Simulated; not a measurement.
# CrBe17O18, PBE +U: a self-consistent calculation at fixed positions

Program: an electronic-structure code (development build), plane waves with its own PAW datasets. The cell is a crystal's, with a point defect. It was generated, and needn't be a real material.

## Input

Lengths are in Å, energies in eV and positions fractional. Keys for the starting density, mixing and convergence are left out.

```yaml
crystal:
  lattice:
    - [8.03060557, 0.0, 0.0]
    - [-4.01530279, 6.95470843, 0.0]
    - [0.0, 0.0, 4.32314267]
  atoms:
    - { symbol: Cr, position: [0.111111111, 0.888888889, 0.0], spin: 2.0 }
    - { symbol: Be, position: [0.111111111, 0.222222222, 0.0] }
    - { symbol: Be, position: [0.111111111, 0.555555556, 0.0] }
    - { symbol: Be, position: [0.444444444, 0.888888889, 0.0] }
    - { symbol: Be, position: [0.444444444, 0.222222222, 0.0] }
    - { symbol: Be, position: [0.444444444, 0.555555556, 0.0] }
    - { symbol: Be, position: [0.777777778, 0.888888889, 0.0] }
    - { symbol: Be, position: [0.777777778, 0.222222222, 0.0] }
    - { symbol: Be, position: [0.777777778, 0.555555556, 0.0] }
    - { symbol: Be, position: [0.222222222, 0.777777778, 0.5] }
    - { symbol: Be, position: [0.222222222, 0.111111111, 0.5] }
    - { symbol: Be, position: [0.222222222, 0.444444444, 0.5] }
    - { symbol: Be, position: [0.555555556, 0.777777778, 0.5] }
    - { symbol: Be, position: [0.555555556, 0.111111111, 0.5] }
    - { symbol: Be, position: [0.555555556, 0.444444444, 0.5] }
    - { symbol: Be, position: [0.888888889, 0.777777778, 0.5] }
    - { symbol: Be, position: [0.888888889, 0.111111111, 0.5] }
    - { symbol: Be, position: [0.888888889, 0.444444444, 0.5] }
    - { symbol: O, position: [0.111111111, 0.888888889, 0.390875971] }
    - { symbol: O, position: [0.111111111, 0.222222222, 0.379] }
    - { symbol: O, position: [0.111111111, 0.555555556, 0.379] }
    - { symbol: O, position: [0.444444444, 0.888888889, 0.379] }
    - { symbol: O, position: [0.444444444, 0.222222222, 0.379] }
    - { symbol: O, position: [0.444444444, 0.555555556, 0.379] }
    - { symbol: O, position: [0.777777778, 0.888888889, 0.379] }
    - { symbol: O, position: [0.777777778, 0.222222222, 0.379] }
    - { symbol: O, position: [0.777777778, 0.555555556, 0.379] }
    - { symbol: O, position: [0.225718515, 0.774281485, 0.875192537] }
    - { symbol: O, position: [0.225718515, 0.118103697, 0.875192537] }
    - { symbol: O, position: [0.222222222, 0.444444444, 0.879] }
    - { symbol: O, position: [0.555555556, 0.777777778, 0.879] }
    - { symbol: O, position: [0.555555556, 0.111111111, 0.879] }
    - { symbol: O, position: [0.555555556, 0.444444444, 0.879] }
    - { symbol: O, position: [0.881896303, 0.774281485, 0.875192537] }
    - { symbol: O, position: [0.888888889, 0.111111111, 0.879] }
    - { symbol: O, position: [0.888888889, 0.444444444, 0.879] }
kpoints:
  mp_grid: { grid: [3, 3, 4], shift: [0.0, 0.0, 0.5] }
magnetization:
  spin_polarized: true
scf:
  occupations: { method: gaussian, width: 0.068 }
hamiltonian:
  pseudopotentials: { kind: paw }
  xc: pbe
  hubbard:
    projectors: all-electron-ortho-atomic
    sites: [{ species: Cr, l: d, u_eff: 5.16 }]
basis:
  ecutwfc: 420
total_charge: 2
```

## Result

- Free energy: -15230.1050 eV per cell, -423.0585 eV per atom (its zero depends on the PAW datasets)
- Energy extrapolated to zero smearing: -15230.1050 eV per cell
- Valence electrons: 154
- k-points at the start of the run: 8
- Spin: collinear
- Total spin moment of the cell: about 2.0 μB

Electrons near each atom are the smooth valence density's integral over a sphere (radii in Å: Cr 1.40, Be 1.31, O 0.95). The spheres may overlap, only waves up to 11 Å⁻¹ are summed, and the values aren't ionic charges. The spin moments are the program's own, from other spheres that don't overlap.

| Atom | Electrons | Spin moment, μB |
|---|---|---|
| Cr 1 | 16.37 | 1.50 |
| Be 2 | 4.66 | 0.00 |
| Be 3 | 4.65 | 0.00 |
| Be 4 | 4.65 | 0.00 |
| Be 5 | 4.65 | 0.00 |
| Be 6 | 4.60 | 0.00 |
| Be 7 | 4.66 | 0.00 |
| Be 8 | 4.56 | 0.00 |
| Be 9 | 4.65 | 0.00 |
| Be 10 | 4.73 | 0.00 |
| Be 11 | 4.73 | 0.00 |
| Be 12 | 4.58 | 0.00 |
| Be 13 | 4.58 | 0.00 |
| Be 14 | 4.61 | 0.00 |
| Be 15 | 4.58 | 0.00 |
| Be 16 | 4.73 | 0.00 |
| Be 17 | 4.60 | 0.00 |
| Be 18 | 4.61 | 0.00 |
| O 19 | 6.03 | 0.01 |
| O 20 | 5.93 | 0.00 |
| O 21 | 5.93 | 0.00 |
| O 22 | 5.93 | 0.00 |
| O 23 | 5.93 | 0.00 |
| O 24 | 5.94 | 0.00 |
| O 25 | 5.93 | 0.00 |
| O 26 | 5.94 | 0.00 |
| O 27 | 5.93 | 0.00 |
| O 28 | 6.01 | -0.01 |
| O 29 | 6.01 | -0.01 |
| O 30 | 5.93 | 0.00 |
| O 31 | 5.93 | 0.00 |
| O 32 | 5.94 | 0.00 |
| O 33 | 5.93 | 0.00 |
| O 34 | 6.01 | -0.01 |
| O 35 | 5.93 | 0.00 |
| O 36 | 5.94 | 0.00 |

Eigenvalues of the Hubbard occupation matrices (spin up; spin down):

- Cr 1 3d: 0.36 0.39 0.39 0.99 0.99; 0.15 0.15 0.29 0.31 0.31

Long-wave Fourier components of the smooth valence density, as its integral over the cell times exp(-iG·r), in electrons:

| h k l | d, Å | Re | Im |
|---|---|---|---|
| 0 1 0 | 6.955 | 7.82 | 6.73 |
| 1 0 0 | 6.955 | 7.82 | -6.73 |
| 1 -1 0 | 6.955 | 1.92 | -10.1 |
| 0 0 1 | 4.323 | 9.28 | 0.35 |
| 1 1 0 | 4.015 | 9.11 | 0.00 |
| 1 -2 0 | 4.015 | -4.56 | -7.89 |
| 2 -1 0 | 4.015 | -4.56 | -7.89 |
| 0 1 1 | 3.672 | 6.55 | 5.70 |
| 0 1 -1 | 3.672 | 6.84 | 5.64 |
| 1 0 1 | 3.672 | 6.84 | -5.64 |
| 1 0 -1 | 3.672 | 6.55 | -5.70 |
| 1 -1 1 | 3.672 | 1.66 | -8.53 |
| 1 -1 -1 | 3.672 | 1.46 | -8.74 |
| 0 2 0 | 3.477 | 1.28 | 8.53 |

This state isn't known to be the ground state.
